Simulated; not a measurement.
# TiP2O8Hf, r2SCAN: a self-consistent calculation at fixed positions

Program: an electronic-structure code (development build), plane waves with its own PAW datasets. The cell is a known structure type with other elements put in, at an estimated volume. It was generated, and needn't be a real material.

## Input

Lengths are in Å, energies in eV and positions fractional. Keys for the starting density, mixing and convergence are left out.

```yaml
crystal:
  lattice:
    - [5.030948, 0.0, 0.0]
    - [-2.515474, 4.356929, 0.0]
    - [0.0, 0.0, 7.541356]
  atoms:
    - { symbol: Ti, position: [0.0, 0.0, 0.0] }
    - { symbol: P, position: [0.3333, 0.6667, 0.732] }
    - { symbol: P, position: [0.6667, 0.3333, 0.268] }
    - { symbol: O, position: [0.3333, 0.6667, 0.9298] }
    - { symbol: O, position: [0.6667, 0.3333, 0.0702] }
    - { symbol: Hf, position: [0.0, 0.0, 0.5] }
    - { symbol: O, position: [0.1745, 0.349, 0.6655] }
    - { symbol: O, position: [0.651, 0.8255, 0.6655] }
    - { symbol: O, position: [0.1745, 0.8255, 0.6655] }
    - { symbol: O, position: [0.349, 0.1745, 0.3345] }
    - { symbol: O, position: [0.8255, 0.651, 0.3345] }
    - { symbol: O, position: [0.8255, 0.1745, 0.3345] }
kpoints:
  mp_grid: { grid: [4, 4, 3], shift: [0.0, 0.0, 0.5] }
magnetization:
  spin_polarized: false
scf:
  occupations: { method: fermi_dirac, width: 0.0197 }
  lower_state_search: "off"
hamiltonian:
  pseudopotentials: { kind: paw }
  xc: r2scan
basis:
  ecutwfc: 500
```

## Result

- Free energy: -24311.2591 eV per cell, -2025.9383 eV per atom (its zero depends on the PAW datasets)
- Energy extrapolated to zero smearing: -24311.2373 eV per cell
- Valence electrons: 96
- k-points at the start of the run: 17
- Spin: not polarised

Electrons near each atom are the smooth valence density's integral over a sphere (radii in Å: Ti 1.40, P 1.39, O 0.95, Hf 1.40). The spheres may overlap, only waves up to 11 Å⁻¹ are summed, and the values aren't ionic charges.

| Atom | Electrons |
|---|---|
| Ti 1 | 10.08 |
| P 2 | 11.14 |
| P 3 | 11.14 |
| O 4 | 5.92 |
| O 5 | 5.92 |
| Hf 6 | 24.96 |
| O 7 | 6.11 |
| O 8 | 6.11 |
| O 9 | 6.11 |
| O 10 | 6.11 |
| O 11 | 6.11 |
| O 12 | 6.11 |

Long-wave Fourier components of the smooth valence density, as its integral over the cell times exp(-iG·r), in electrons:

| h k l | d, Å | Re | Im |
|---|---|---|---|
| 0 0 1 | 7.541 | -21.2 | 0.00 |
| 1 0 0 | 4.357 | 25.1 | 0.00 |
| 0 1 0 | 4.357 | 25.1 | 0.00 |
| 1 -1 0 | 4.357 | 25.1 | 0.00 |
| 1 0 1 | 3.773 | -1.31 | 0.00 |
| 1 0 -1 | 3.773 | -33.6 | 0.00 |
| 0 1 1 | 3.773 | -33.6 | 0.00 |
| 0 1 -1 | 3.773 | -1.31 | 0.00 |
| 1 -1 1 | 3.773 | -33.6 | 0.00 |
| 1 -1 -1 | 3.773 | -1.32 | 0.00 |
| 0 0 2 | 3.771 | 15.1 | 0.00 |
| 1 0 2 | 2.851 | 18.7 | 0.00 |
| 1 0 -2 | 2.851 | 22.9 | 0.00 |
| 0 1 2 | 2.851 | 22.9 | 0.00 |

This state isn't known to be the ground state.
